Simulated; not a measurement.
# VCl2O2H4, PBE +U: a self-consistent calculation at fixed positions

Program: an electronic-structure code (development build), plane waves with its own PAW datasets. The cell is a known structure type with other elements put in, at an estimated volume. It was generated, and needn't be a real material.

## Input

Lengths are in Å, energies in eV and positions fractional. Keys for the starting density, mixing and convergence are left out.

```yaml
crystal:
  lattice:
    - [3.64523469, 4.28344733, 0.0]
    - [3.64523469, -4.28344733, 0.0]
    - [0.47148787, 0.0, -3.54304248]
  atoms:
    - { symbol: V, position: [0.0, 0.0, 0.0] }
    - { symbol: Cl, position: [0.2373, 0.2373, 0.4418] }
    - { symbol: Cl, position: [0.7627, 0.7627, 0.5582] }
    - { symbol: O, position: [0.2378, 0.7622, 0.0] }
    - { symbol: O, position: [0.7622, 0.2378, 0.0] }
    - { symbol: H, position: [0.376155, 0.759709, 0.818848] }
    - { symbol: H, position: [0.240291, 0.623845, 0.181152] }
    - { symbol: H, position: [0.623845, 0.240291, 0.181152] }
    - { symbol: H, position: [0.759709, 0.376155, 0.818848] }
kpoints:
  mp_grid: { grid: [3, 3, 5], shift: [0.0, 0.0, 0.0] }
magnetization:
  spin_polarized: false
scf:
  occupations: { method: methfessel_paxton, width: 0.0144 }
hamiltonian:
  pseudopotentials: { kind: paw }
  xc: pbe
  hubbard:
    projectors: all-electron-ortho-atomic
    sites: [{ species: V, l: d, u_eff: 2.07 }]
basis:
  ecutwfc: 420
```

## Result

- Free energy: -6271.3956 eV per cell, -696.8217 eV per atom (its zero depends on the PAW datasets)
- Energy extrapolated to zero smearing: -6271.3955 eV per cell
- Valence electrons: 43
- k-points at the start of the run: 16
- Spin: not polarised

Electrons near each atom are the smooth valence density's integral over a sphere (radii in Å: V 1.40, Cl 1.28, O 0.95, H 0.66). The spheres may overlap, only waves up to 11 Å⁻¹ are summed, and the values aren't ionic charges.

| Atom | Electrons |
|---|---|
| V 1 | 12.20 |
| Cl 2 | 6.28 |
| Cl 3 | 6.28 |
| O 4 | 6.03 |
| O 5 | 6.03 |
| H 6 | 1.03 |
| H 7 | 1.03 |
| H 8 | 1.03 |
| H 9 | 1.03 |

Eigenvalues of the Hubbard occupation matrices (for one spin):

- V 1 3d: 0.07 0.14 0.16 0.52 0.97

Long-wave Fourier components of the smooth valence density, as its integral over the cell times exp(-iG·r), in electrons:

| h k l | d, Å | Re | Im |
|---|---|---|---|
| 0 1 0 | 5.524 | 11.9 | 0.00 |
| 1 0 0 | 5.524 | 11.9 | 0.00 |
| 1 -1 0 | 4.283 | 7.78 | 0.00 |
| 1 1 0 | 3.613 | 12.1 | 0.00 |
| 0 0 1 | 3.543 | 11.9 | 0.00 |
| 0 1 1 | 3.129 | 5.49 | 0.00 |
| 1 0 1 | 3.129 | 5.49 | 0.00 |
| 0 1 -1 | 2.854 | 10.4 | 0.00 |
| 1 0 -1 | 2.854 | 10.4 | 0.00 |
| 0 2 0 | 2.762 | -7.56 | 0.00 |
| 2 0 0 | 2.762 | -7.56 | 0.00 |
| 1 -1 1 | 2.730 | -6.92 | 0.00 |
| 1 -1 -1 | 2.730 | -6.92 | 0.00 |
| 1 1 1 | 2.715 | 23.1 | 0.00 |

This state isn't known to be the ground state.
